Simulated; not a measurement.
# TbO2, PBE +U with spin-orbit coupling: a self-consistent calculation at fixed positions

Program: an electronic-structure code (development build), plane waves with its own PAW datasets. The cell is a known structure type with other elements put in, at an estimated volume. It was generated, and needn't be a real material.

## Input

Lengths are in Å, energies in eV and positions fractional. Keys for the starting density, mixing and convergence are left out.

```yaml
crystal:
  lattice:
    - [0.0, 2.55705211, 2.55705211]
    - [2.55705211, 0.0, 2.55705211]
    - [2.55705211, 2.55705211, 0.0]
  atoms:
    - { symbol: Tb, position: [0.0, 0.0, 0.0] }
    - { symbol: O, position: [0.25, 0.25, 0.25] }
    - { symbol: O, position: [0.75, 0.75, 0.75] }
kpoints:
  mp_grid: { grid: [6, 6, 6], shift: [0.0, 0.0, 0.0] }
magnetization:
  noncollinear: true
  spin_orbit: true
scf:
  occupations: { method: fermi_dirac }
hamiltonian:
  pseudopotentials: { kind: paw_fr }
  xc: pbe
  hubbard:
    projectors: all-electron-ortho-atomic
    sites: [{ species: Tb, l: f, u: 5.13, j: 0.66 }]
basis:
  ecutwfc: 420
```

## Result

- Free energy: -11088.1963 eV per cell, -3696.0654 eV per atom (its zero depends on the PAW datasets)
- Energy extrapolated to zero smearing: -11088.1346 eV per cell
- Valence electrons: 31
- k-points at the start of the run: 112 (the crystal's symmetry wasn't imposed)
- Spin: spinor wavefunctions, with every site's spin moment under 0.01 μB

Electrons near each atom are the smooth valence density's integral over a sphere (radii in Å: Tb 1.40, O 0.95). The spheres may overlap, only waves up to 11 Å⁻¹ are summed, and the values aren't ionic charges.

| Atom | Electrons |
|---|---|
| Tb 1 | 17.25 |
| O 2 | 5.73 |
| O 3 | 5.73 |

Eigenvalues of the Hubbard occupation matrices (spin and orbital together):

- Tb 1 4f: 0.02 0.02 0.02 0.02 0.04 0.04 0.94 0.94 0.99 0.99 1.00 1.00 1.00 1.00

Long-wave Fourier components of the smooth valence density, as its integral over the cell times exp(-iG·r), in electrons:

| h k l | d, Å | Re | Im |
|---|---|---|---|
| 0 1 0 | 2.953 | 11.4 | 0.00 |
| 1 0 0 | 2.953 | 11.4 | 0.00 |
| 1 1 1 | 2.953 | 11.4 | 0.00 |
| 0 0 1 | 2.953 | 11.4 | 0.00 |
| 0 1 1 | 2.557 | 2.02 | 0.00 |
| 1 0 1 | 2.557 | 2.02 | 0.00 |
| 1 1 0 | 2.557 | 2.02 | 0.00 |
| 1 1 2 | 1.808 | 11.7 | 0.00 |
| 1 -1 0 | 1.808 | 11.7 | 0.00 |
| 0 1 -1 | 1.808 | 11.7 | 0.00 |
| 1 0 -1 | 1.808 | 11.7 | 0.00 |
| 1 2 1 | 1.808 | 11.7 | 0.00 |
| 2 1 1 | 1.808 | 11.7 | 0.00 |
| 0 2 1 | 1.542 | 4.82 | 0.00 |

A later search on this cell and these settings reached a lower state, so the state above isn't the ground state. An open f shell has many self-consistent states, and a run often ends in a higher one.
